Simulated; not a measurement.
# Te3O2Pd3YbB, PBEsol: a self-consistent calculation at fixed positions

Program: an electronic-structure code (development build), plane waves with its own PAW datasets. The cell is a stack of two films. It was generated, and needn't be a real material.

## Input

Lengths are in Å, energies in eV and positions fractional. Keys for the starting density, mixing and convergence are left out.

```yaml
crystal:
  lattice:
    - [4.023972, 0.04507, -0.042611]
    - [0.04507, 4.066683, -0.100838]
    - [-0.120082, -0.284171, 11.702526]
  atoms:
    - { symbol: Te, position: [0.297052, 0.248389, 0.321376] }
    - { symbol: O, position: [0.336985, 0.709801, 0.04582] }
    - { symbol: O, position: [0.876954, 0.24085, 0.042708] }
    - { symbol: Te, position: [0.827973, 0.766533, 0.524062] }
    - { symbol: Te, position: [0.80734, 0.748719, 0.150188] }
    - { symbol: Pd, position: [0.657114, 0.438922, 0.68782] }
    - { symbol: Pd, position: [0.096191, 0.996523, 0.682261] }
    - { symbol: Pd, position: [0.073226, 0.519624, 0.878681] }
    - { symbol: Yb, position: [0.632228, 0.053425, 0.866434] }
    - { symbol: B, position: [0.135841, 0.509683, 0.680315] }
kpoints:
  mp_grid: { grid: [5, 5, 2], shift: [0.5, 0.5, 0.0] }
magnetization:
  spin_polarized: false
scf:
  occupations: { method: fermi_dirac }
  lower_state_search: "off"
hamiltonian:
  pseudopotentials: { kind: paw }
  xc: pbesol
basis:
  ecutwfc: 420
```

## Result

- Free energy: -56371.5982 eV per cell, -5637.1598 eV per atom (its zero depends on the PAW datasets)
- Energy extrapolated to zero smearing: -56371.4507 eV per cell
- Valence electrons: 141
- k-points at the start of the run: 26
- Spin: not polarised

Electrons near each atom are the smooth valence density's integral over a sphere (radii in Å: Te 1.40, O 0.95, Pd 1.40, Yb 1.40, B 1.15). The spheres may overlap, only waves up to 11 Å⁻¹ are summed, and the values aren't ionic charges.

| Atom | Electrons |
|---|---|
| Te 1 | 13.89 |
| O 2 | 5.45 |
| O 3 | 5.46 |
| Te 4 | 14.26 |
| Te 5 | 13.66 |
| Pd 6 | 17.86 |
| Pd 7 | 17.96 |
| Pd 8 | 17.33 |
| Yb 9 | 22.18 |
| B 10 | 3.30 |

Long-wave Fourier components of the smooth valence density, as its integral over the cell times exp(-iG·r), in electrons:

| h k l | d, Å | Re | Im |
|---|---|---|---|
| 0 0 1 | 11.690 | 11.6 | 36.7 |
| 0 0 2 | 5.845 | -15.1 | -0.10 |
| 0 1 0 | 4.062 | 3.39 | 1.62 |
| 1 0 0 | 4.023 | 11.8 | 18.9 |
| 0 0 3 | 3.897 | 0.37 | 7.96 |
| 0 1 -1 | 3.897 | -5.20 | -4.22 |
| 1 0 -1 | 3.827 | 9.07 | 0.54 |
| 0 1 1 | 3.781 | 4.61 | 2.15 |
| 1 0 1 | 3.780 | -13.7 | 8.23 |
| 0 1 -2 | 3.415 | -23.1 | 12.4 |
| 1 0 -2 | 3.345 | -7.24 | 19.1 |
| 1 0 2 | 3.283 | 17.5 | -4.11 |
| 0 1 2 | 3.262 | 20.2 | 20.2 |
| 0 0 4 | 2.922 | -26.6 | 4.64 |

This state isn't known to be the ground state.
